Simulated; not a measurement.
# Ti2In2Au4CaS, BLYP +U: a self-consistent calculation at fixed positions

Program: an electronic-structure code (development build), plane waves with its own PAW datasets. The cell is a stack of two films. It was generated, and needn't be a real material.

## Input

Lengths are in Å, energies in eV and positions fractional. Keys for the starting density, mixing and convergence are left out.

```yaml
crystal:
  lattice:
    - [4.470855, 0.038984, -0.017763]
    - [-0.055132, -6.079744, 0.311259]
    - [-0.030881, -0.382631, 7.651947]
  atoms:
    - { symbol: Ti, position: [0.236742, 0.77157, 0.22024], spin: 1.0 }
    - { symbol: Ti, position: [0.676986, 0.218009, 0.561321], spin: -1.0 }
    - { symbol: In, position: [0.25668, 0.321087, 0.166466], spin: 0.0 }
    - { symbol: In, position: [0.737528, 0.81238, 0.522714], spin: 0.0 }
    - { symbol: Au, position: [0.728753, 0.57743, 0.18038], spin: 0.0 }
    - { symbol: Au, position: [0.199354, 0.002275, 0.558359], spin: 0.0 }
    - { symbol: Au, position: [0.71248, 0.045359, 0.180085], spin: 0.0 }
    - { symbol: Au, position: [0.243194, 0.529403, 0.497305], spin: 0.0 }
    - { symbol: Ca, position: [0.280313, 0.643097, 0.875771], spin: 0.0 }
    - { symbol: S, position: [0.288207, 0.204308, 0.815256], spin: 0.0 }
kpoints:
  mp_grid: { grid: [4, 3, 3], shift: [0.5, 0.0, 0.5] }
magnetization:
  spin_polarized: true
scf:
  occupations: { method: fermi_dirac }
  lower_state_search: "off"
hamiltonian:
  pseudopotentials: { kind: paw }
  xc: blyp
  hubbard:
    projectors: all-electron-ortho-atomic
    sites: [{ species: Ti, l: d, u_eff: 2.48 }]
basis:
  ecutwfc: 420
```

## Result

- Free energy: -71668.5013 eV per cell, -7166.8501 eV per atom (its zero depends on the PAW datasets)
- Energy extrapolated to zero smearing: -71668.4346 eV per cell
- Valence electrons: 142
- k-points at the start of the run: 18
- Spin: collinear
- Total spin moment of the cell: about -0.1 μB

Electrons near each atom are the smooth valence density's integral over a sphere (radii in Å: Ti 1.40, In 1.40, Au 1.40, Ca 1.40, S 1.32). The spheres may overlap, only waves up to 11 Å⁻¹ are summed, and the values aren't ionic charges. The spin moments are the program's own, from other spheres that don't overlap.

| Atom | Electrons | Spin moment, μB |
|---|---|---|
| Ti 1 | 11.12 | 1.01 |
| Ti 2 | 10.91 | -1.18 |
| In 3 | 11.72 | -0.01 |
| In 4 | 11.90 | 0.00 |
| Au 5 | 18.08 | 0.01 |
| Au 6 | 18.28 | -0.01 |
| Au 7 | 17.95 | 0.01 |
| Au 8 | 18.05 | 0.01 |
| Ca 9 | 8.56 | 0.05 |
| S 10 | 5.37 | -0.01 |

Long-wave Fourier components of the smooth valence density, as its integral over the cell times exp(-iG·r), in electrons:

| h k l | d, Å | Re | Im |
|---|---|---|---|
| 0 0 1 | 7.622 | -24.3 | -29.8 |
| 0 1 0 | 6.056 | 0.70 | 8.06 |
| 0 1 1 | 4.993 | -3.21 | 4.06 |
| 0 1 -1 | 4.524 | -14.9 | -8.71 |
| 1 0 0 | 4.470 | -7.13 | -12.0 |
| 1 0 -1 | 3.867 | -20.9 | 7.16 |
| 1 0 1 | 3.845 | 12.9 | 12.3 |
| 0 0 2 | 3.811 | 6.50 | -40.5 |
| 1 -1 0 | 3.627 | 0.97 | 7.94 |
| 1 1 0 | 3.567 | 3.08 | 15.6 |
| 0 1 2 | 3.383 | -7.03 | -11.1 |
| 1 -1 -1 | 3.362 | -4.88 | 1.82 |
| 1 1 1 | 3.300 | -0.47 | 1.39 |
| 1 -1 1 | 3.194 | 4.34 | 0.74 |

This state isn't known to be the ground state.
